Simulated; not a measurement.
# P2BaCo2, r2SCAN with spin-orbit coupling: a self-consistent calculation at fixed positions

Program: an electronic-structure code (development build), plane waves with its own PAW datasets. The cell is a known structure type with other elements put in, then strained and with its atoms displaced. It was generated, and needn't be a real material.

## Input

Lengths are in Å, energies in eV and positions fractional. Keys for the starting density, mixing and convergence are left out.

```yaml
crystal:
  lattice:
    - [0.009044, 3.93486, 0.048265]
    - [3.938933, 0.009044, 0.039333]
    - [1.913808, 1.898104, -5.914249]
  atoms:
    - { symbol: P, position: [0.372211, 0.33847, 0.312861] }
    - { symbol: P, position: [0.679784, 0.70261, 0.684414] }
    - { symbol: Ba, position: [0.94808, 0.019899, 0.004546] }
    - { symbol: Co, position: [0.712826, 0.248421, 0.512824], spin: 3, spin_axis: [0.99687, -0.0189, -0.07678] }
    - { symbol: Co, position: [0.269511, 0.773544, 0.489375], spin: 3, spin_axis: [0.99687, -0.0189, -0.07678] }
kpoints:
  mp_grid: { grid: [5, 5, 3], shift: [0.0, 0.5, 0.5] }
magnetization:
  noncollinear: true
  spin_orbit: true
scf:
  occupations: { method: fermi_dirac }
hamiltonian:
  pseudopotentials: { kind: paw_fr }
  xc: r2scan
basis:
  ecutwfc: 500
```

## Result

- Free energy: -17732.8820 eV per cell, -3546.5764 eV per atom (its zero depends on the PAW datasets)
- Energy extrapolated to zero smearing: -17732.8357 eV per cell
- Valence electrons: 54
- k-points at the start of the run: 75
- Spin: spinor wavefunctions
- Total spin moment of the cell: about (1.3, 0.0, -0.1) μB

Electrons near each atom are the smooth valence density's integral over a sphere (radii in Å: P 1.39, Ba 1.40, Co 1.39). The spheres may overlap, only waves up to 11 Å⁻¹ are summed, and the values aren't ionic charges. The spin moments are the program's own, under a smooth weight round each atom that overlaps its neighbours', so an atom can show some of a neighbour's spin and they needn't add up to the total.

| Atom | Electrons | Spin moment (x, y, z), μB |
|---|---|---|
| P 1 | 5.05 | 0.02, 0.00, 0.00 |
| P 2 | 4.96 | 0.02, 0.00, 0.00 |
| Ba 3 | 7.41 | 0.00, 0.00, 0.00 |
| Co 4 | 17.20 | 0.59, -0.01, -0.05 |
| Co 5 | 17.09 | 0.70, -0.01, -0.05 |

Long-wave Fourier components of the smooth valence density, as its integral over the cell times exp(-iG·r), in electrons:

| h k l | d, Å | Re | Im |
|---|---|---|---|
| 0 0 1 | 5.956 | -27.0 | -0.02 |
| 1 0 0 | 3.763 | -3.39 | 1.80 |
| 0 1 0 | 3.762 | 4.83 | -0.48 |
| 0 1 1 | 3.717 | 1.01 | -0.29 |
| 1 0 1 | 3.708 | 4.67 | 1.99 |
| 0 0 2 | 2.978 | 25.6 | -0.57 |
| 1 0 -1 | 2.830 | 11.9 | 0.90 |
| 0 1 -1 | 2.825 | 2.29 | -0.47 |
| 1 1 1 | 2.789 | -18.1 | 0.08 |
| 1 -1 0 | 2.777 | -18.3 | -1.86 |
| 0 1 2 | 2.769 | 3.89 | -0.70 |
| 1 0 2 | 2.761 | 4.78 | 0.31 |
| 1 1 0 | 2.557 | 23.6 | 0.56 |
| 1 -1 -1 | 2.520 | 23.9 | 4.05 |

This state isn't known to be the ground state.
